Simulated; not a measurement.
# Rb2Nb2O6, PBE: a self-consistent calculation at fixed positions

Program: an electronic-structure code (development build), plane waves with its own PAW datasets. The cell is strained, with displaced atoms. It was generated, and needn't be a real material.

## Input

Lengths are in Å, energies in eV and positions fractional. Keys for the starting density, mixing and convergence are left out.

```yaml
crystal:
  lattice:
    - [7.985753, 0.063196, -0.047908]
    - [0.031598, 4.027273, -0.005889]
    - [-0.025785, -0.006339, 4.371758]
  atoms:
    - { symbol: Rb, position: [0.997892, 0.992937, 0.993558] }
    - { symbol: Rb, position: [0.494958, 0.017357, 0.995116] }
    - { symbol: Nb, position: [0.245955, 0.509803, 0.551132] }
    - { symbol: Nb, position: [0.749751, 0.50245, 0.515387] }
    - { symbol: O, position: [0.252516, 0.491511, 0.952952] }
    - { symbol: O, position: [0.753353, 0.504647, 0.932085] }
    - { symbol: O, position: [0.252353, 0.01798, 0.457236] }
    - { symbol: O, position: [0.743007, 0.003794, 0.4844] }
    - { symbol: O, position: [0.007002, 0.514484, 0.480695] }
    - { symbol: O, position: [0.50467, 0.486593, 0.47831] }
kpoints:
  mp_grid: { grid: [3, 5, 4], shift: [0.5, 0.0, 0.0] }
magnetization:
  spin_polarized: false
scf:
  occupations: { method: fermi_dirac }
  lower_state_search: "off"
hamiltonian:
  pseudopotentials: { kind: paw }
  xc: pbe
basis:
  ecutwfc: 420
```

## Result

- Free energy: -19053.1884 eV per cell, -1905.3188 eV per atom (its zero depends on the PAW datasets)
- Energy extrapolated to zero smearing: -19053.1884 eV per cell
- Valence electrons: 80
- k-points at the start of the run: 31
- Spin: not polarised

Electrons near each atom are the smooth valence density's integral over a sphere (radii in Å: Rb 1.40, Nb 1.40, O 0.95). The spheres may overlap, only waves up to 11 Å⁻¹ are summed, and the values aren't ionic charges.

| Atom | Electrons |
|---|---|
| Rb 1 | 7.55 |
| Rb 2 | 7.56 |
| Nb 3 | 12.13 |
| Nb 4 | 11.97 |
| O 5 | 5.78 |
| O 6 | 5.72 |
| O 7 | 5.70 |
| O 8 | 5.73 |
| O 9 | 5.75 |
| O 10 | 5.72 |

Long-wave Fourier components of the smooth valence density, as the integral over the cell of the density times exp(-iG·r), in electrons:

| h k l | d, Å | Re | Im |
|---|---|---|---|
| 1 0 0 | 7.985 | -0.06 | -0.23 |
| 0 0 1 | 4.372 | -16.6 | 4.68 |
| 0 1 0 | 4.027 | -16.0 | -0.53 |
| 2 0 0 | 3.992 | -15.9 | -0.67 |
| 1 0 -1 | 3.854 | -0.16 | -1.05 |
| 1 0 1 | 3.815 | 0.41 | -0.52 |
| 1 1 0 | 3.619 | -0.97 | 1.68 |
| 1 -1 0 | 3.573 | 0.02 | -1.70 |
| 0 1 -1 | 2.966 | 12.9 | 5.89 |
| 2 0 -1 | 2.966 | 12.6 | 7.17 |
| 0 1 1 | 2.958 | 12.3 | -6.44 |
| 2 0 1 | 2.931 | 12.1 | -3.22 |
| 2 1 0 | 2.858 | 11.7 | 0.80 |
| 2 -1 0 | 2.813 | 11.3 | 0.75 |

This state isn't known to be the ground state.
